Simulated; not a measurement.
# Cu8S4, r2SCAN: a self-consistent calculation at fixed positions

Program: an electronic-structure code (development build), plane waves with its own PAW datasets. The cell is a known structure type with other elements put in, at an estimated volume. It was generated, and needn't be a real material.

## Input

Lengths are in Å, energies in eV and positions fractional. Keys for the starting density, mixing and convergence are left out.

```yaml
crystal:
  lattice:
    - [6.094022, 0.0, 0.0]
    - [0.0, 3.75872, 0.0]
    - [0.0, 0.0, 6.610088]
  atoms:
    - { symbol: Cu, position: [0.0285, 0.2303, 0.4079] }
    - { symbol: Cu, position: [0.4715, 0.7697, 0.9079] }
    - { symbol: Cu, position: [0.5285, 0.2697, 0.5921] }
    - { symbol: Cu, position: [0.9715, 0.7303, 0.0921] }
    - { symbol: Cu, position: [0.1274, 0.4074, 0.821] }
    - { symbol: Cu, position: [0.3726, 0.5926, 0.321] }
    - { symbol: Cu, position: [0.6274, 0.0926, 0.179] }
    - { symbol: Cu, position: [0.8726, 0.9074, 0.679] }
    - { symbol: S, position: [0.221, 0.157, 0.145] }
    - { symbol: S, position: [0.279, 0.843, 0.645] }
    - { symbol: S, position: [0.721, 0.343, 0.855] }
    - { symbol: S, position: [0.779, 0.657, 0.355] }
kpoints:
  mp_grid: { grid: [3, 5, 3], shift: [0.0, 0.5, 0.0] }
magnetization:
  spin_polarized: false
scf:
  occupations: { method: fermi_dirac }
  lower_state_search: "off"
hamiltonian:
  pseudopotentials: { kind: paw }
  xc: r2scan
basis:
  ecutwfc: 500
```

## Result

- Free energy: -56672.7798 eV per cell, -4722.7316 eV per atom (its zero depends on the PAW datasets)
- Energy extrapolated to zero smearing: -56672.7757 eV per cell
- Valence electrons: 176
- k-points at the start of the run: 12
- Spin: not polarised

Electrons near each atom are the smooth valence density's integral over a sphere (radii in Å: Cu 1.40, S 1.32). The spheres may overlap, only waves up to 11 Å⁻¹ are summed, and the values aren't ionic charges.

| Atom | Electrons |
|---|---|
| Cu 1 | 18.95 |
| Cu 2 | 18.95 |
| Cu 3 | 18.95 |
| Cu 4 | 18.95 |
| Cu 5 | 18.84 |
| Cu 6 | 18.84 |
| Cu 7 | 18.84 |
| Cu 8 | 18.84 |
| S 9 | 5.77 |
| S 10 | 5.77 |
| S 11 | 5.77 |
| S 12 | 5.77 |

Long-wave Fourier components of the smooth valence density, as the integral over the cell of the density times exp(-iG·r), in electrons:

| h k l | d, Å | Re | Im |
|---|---|---|---|
| 1 0 1 | 4.481 | 0.00 | 3.60 |
| 1 0 -1 | 4.481 | 0.00 | -3.60 |
| 0 0 2 | 3.305 | -16.7 | 0.00 |
| 0 1 1 | 3.267 | 0.00 | 29.8 |
| 0 1 -1 | 3.267 | 0.00 | 29.8 |
| 1 1 0 | 3.199 | 0.00 | 28.4 |
| 1 -1 0 | 3.199 | 0.00 | 28.4 |
| 2 0 0 | 3.047 | 43.2 | 0.00 |
| 1 0 2 | 2.905 | 32.1 | 0.00 |
| 1 0 -2 | 2.905 | -32.1 | 0.00 |
| 1 1 1 | 2.880 | -19.6 | -8.41 |
| 1 1 -1 | 2.880 | -19.6 | 8.41 |
| 1 -1 1 | 2.880 | -19.6 | 8.41 |
| 1 -1 -1 | 2.880 | -19.6 | -8.41 |

This state isn't known to be the ground state.
